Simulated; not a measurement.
# Li4Ge2ZrSn, r2SCAN: a self-consistent calculation at fixed positions

Program: an electronic-structure code (development build), plane waves with its own PAW datasets. The cell is a crystal's, with a point defect. It was generated, and needn't be a real material.

## Input

Lengths are in Å, energies in eV and positions fractional. Keys for the starting density, mixing and convergence are left out.

```yaml
crystal:
  lattice:
    - [5.064, 0.020173, -0.032041]
    - [-2.51453, 4.464667, 0.008887]
    - [-2.567308, 1.470924, 6.787347]
  atoms:
    - { symbol: Li, position: [0.769237, 0.212342, 0.373597] }
    - { symbol: Li, position: [0.199089, 0.793579, 0.623936] }
    - { symbol: Li, position: [0.907126, 0.063994, 0.764687] }
    - { symbol: Li, position: [0.061786, 0.88415, 0.208458] }
    - { symbol: Ge, position: [0.619868, 0.329562, 0.892374] }
    - { symbol: Ge, position: [0.346752, 0.641728, 0.100839] }
    - { symbol: Zr, position: [0.534407, 0.519531, 0.51425] }
    - { symbol: Sn, position: [0.264831, 0.438143, 0.868358] }
kpoints:
  mp_grid: { grid: [4, 4, 3], shift: [0.0, 0.0, 0.0] }
magnetization:
  spin_polarized: false
scf:
  occupations: { method: fermi_dirac, width: 0.1409 }
  lower_state_search: "off"
hamiltonian:
  pseudopotentials: { kind: paw }
  xc: r2scan
basis:
  ecutwfc: 500
```

## Result

- Free energy: -19653.1215 eV per cell, -2456.6402 eV per atom (its zero depends on the PAW datasets)
- Energy extrapolated to zero smearing: -19652.9913 eV per cell
- Valence electrons: 66
- k-points at the start of the run: 26
- Spin: not polarised

Electrons near each atom are the smooth valence density's integral over a sphere (radii in Å: Li 1.40, Ge 1.40, Zr 1.40, Sn 1.40). The spheres may overlap, only waves up to 11 Å⁻¹ are summed, and the values aren't ionic charges.

| Atom | Electrons |
|---|---|
| Li 1 | 2.54 |
| Li 2 | 3.12 |
| Li 3 | 3.23 |
| Li 4 | 2.52 |
| Ge 5 | 13.45 |
| Ge 6 | 13.24 |
| Zr 7 | 9.92 |
| Sn 8 | 13.27 |

Long-wave Fourier components of the smooth valence density, as its integral over the cell times exp(-iG·r), in electrons:

| h k l | d, Å | Re | Im |
|---|---|---|---|
| 0 0 1 | 6.773 | 15.7 | 10.5 |
| 0 1 0 | 4.373 | -25.9 | -3.58 |
| 1 0 0 | 4.310 | -19.0 | -9.80 |
| 1 -1 -1 | 4.301 | -10.9 | 2.42 |
| 0 1 1 | 4.090 | 4.66 | -10.3 |
| 1 0 -1 | 4.073 | -2.60 | -7.57 |
| 1 -1 0 | 4.018 | 4.76 | 7.55 |
| 0 0 2 | 3.387 | 7.30 | 7.27 |
| 0 1 -1 | 3.363 | -20.7 | 2.00 |
| 1 -1 -2 | 3.338 | -5.43 | -3.40 |
| 1 0 1 | 3.315 | -6.92 | -11.0 |
| 1 0 -2 | 3.011 | -1.90 | 2.78 |
| 0 1 2 | 3.004 | 12.4 | -4.56 |
| 1 -1 1 | 2.969 | -0.48 | 9.25 |

This state isn't known to be the ground state.
